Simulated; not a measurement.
# Si6Cr4Ti2Tb2, r2SCAN: a self-consistent calculation at fixed positions

Program: an electronic-structure code (development build), plane waves with its own PAW datasets. The cell is a stack of two films. It was generated, and needn't be a real material.

## Input

Lengths are in Å, energies in eV and positions fractional. Keys for the starting density, mixing and convergence are left out.

```yaml
crystal:
  lattice:
    - [4.390741, -0.001497, -0.046694]
    - [0.001497, -4.301353, 0.012279]
    - [-0.13917, -0.036598, 12.727555]
  atoms:
    - { symbol: Si, position: [0.661679, 0.370377, 0.036832] }
    - { symbol: Si, position: [0.466242, 0.863464, 0.168043] }
    - { symbol: Si, position: [0.147711, 0.675542, 0.363788] }
    - { symbol: Si, position: [0.974421, 0.173218, 0.240498] }
    - { symbol: Cr, position: [0.952013, 0.643352, 0.15553] }
    - { symbol: Cr, position: [0.167522, 0.158121, 0.047877] }
    - { symbol: Cr, position: [0.450365, 0.376497, 0.24918] }
    - { symbol: Cr, position: [0.669559, 0.878421, 0.356775] }
    - { symbol: Ti, position: [0.268609, 0.563436, 0.901787] }
    - { symbol: Ti, position: [0.783283, 0.060517, 0.90135] }
    - { symbol: Si, position: [0.278633, 0.070794, 0.511654] }
    - { symbol: Si, position: [0.766333, 0.561714, 0.781215] }
    - { symbol: Tb, position: [0.272096, 0.060968, 0.726789] }
    - { symbol: Tb, position: [0.767421, 0.55932, 0.563931] }
kpoints:
  mp_grid: { grid: [4, 4, 2], shift: [0.0, 0.5, 0.5] }
magnetization:
  spin_polarized: false
scf:
  occupations: { method: cold, width: 0.0619 }
hamiltonian:
  pseudopotentials: { kind: paw }
  xc: r2scan
basis:
  ecutwfc: 500
```

## Result

- Free energy: -42274.4787 eV per cell, -3019.6056 eV per atom (its zero depends on the PAW datasets)
- Energy extrapolated to zero smearing: -42274.4805 eV per cell
- Valence electrons: 142
- k-points at the start of the run: 16
- Spin: not polarised

Electrons near each atom are the smooth valence density's integral over a sphere (radii in Å: Si 1.40, Cr 1.40, Ti 1.40, Tb 1.40). The spheres may overlap, only waves up to 11 Å⁻¹ are summed, and the values aren't ionic charges.

| Atom | Electrons |
|---|---|
| Si 1 | 3.88 |
| Si 2 | 3.91 |
| Si 3 | 3.59 |
| Si 4 | 3.95 |
| Cr 5 | 13.93 |
| Cr 6 | 13.76 |
| Cr 7 | 13.91 |
| Cr 8 | 13.63 |
| Ti 9 | 10.88 |
| Ti 10 | 11.08 |
| Si 11 | 3.22 |
| Si 12 | 3.52 |
| Tb 13 | 16.87 |
| Tb 14 | 16.79 |

Long-wave Fourier components of the smooth valence density, as its integral over the cell times exp(-iG·r), in electrons:

| h k l | d, Å | Re | Im |
|---|---|---|---|
| 0 0 1 | 12.725 | 11.9 | -7.65 |
| 0 0 2 | 6.363 | -9.43 | -4.13 |
| 1 0 0 | 4.390 | 0.64 | -0.08 |
| 0 1 0 | 4.301 | -0.86 | -0.79 |
| 0 0 3 | 4.242 | -0.55 | 11.5 |
| 1 0 -1 | 4.178 | 2.04 | -22.3 |
| 1 0 1 | 4.123 | 21.6 | -16.7 |
| 0 1 1 | 4.082 | 10.5 | -3.06 |
| 0 1 -1 | 4.068 | -0.87 | -24.4 |
| 1 0 -2 | 3.650 | 17.4 | 26.3 |
| 1 0 2 | 3.578 | 7.76 | -2.19 |
| 0 1 2 | 3.573 | -10.3 | 15.1 |
| 0 1 -2 | 3.554 | -2.46 | -12.0 |
| 0 0 4 | 3.181 | -2.42 | -3.78 |

This state isn't known to be the ground state.
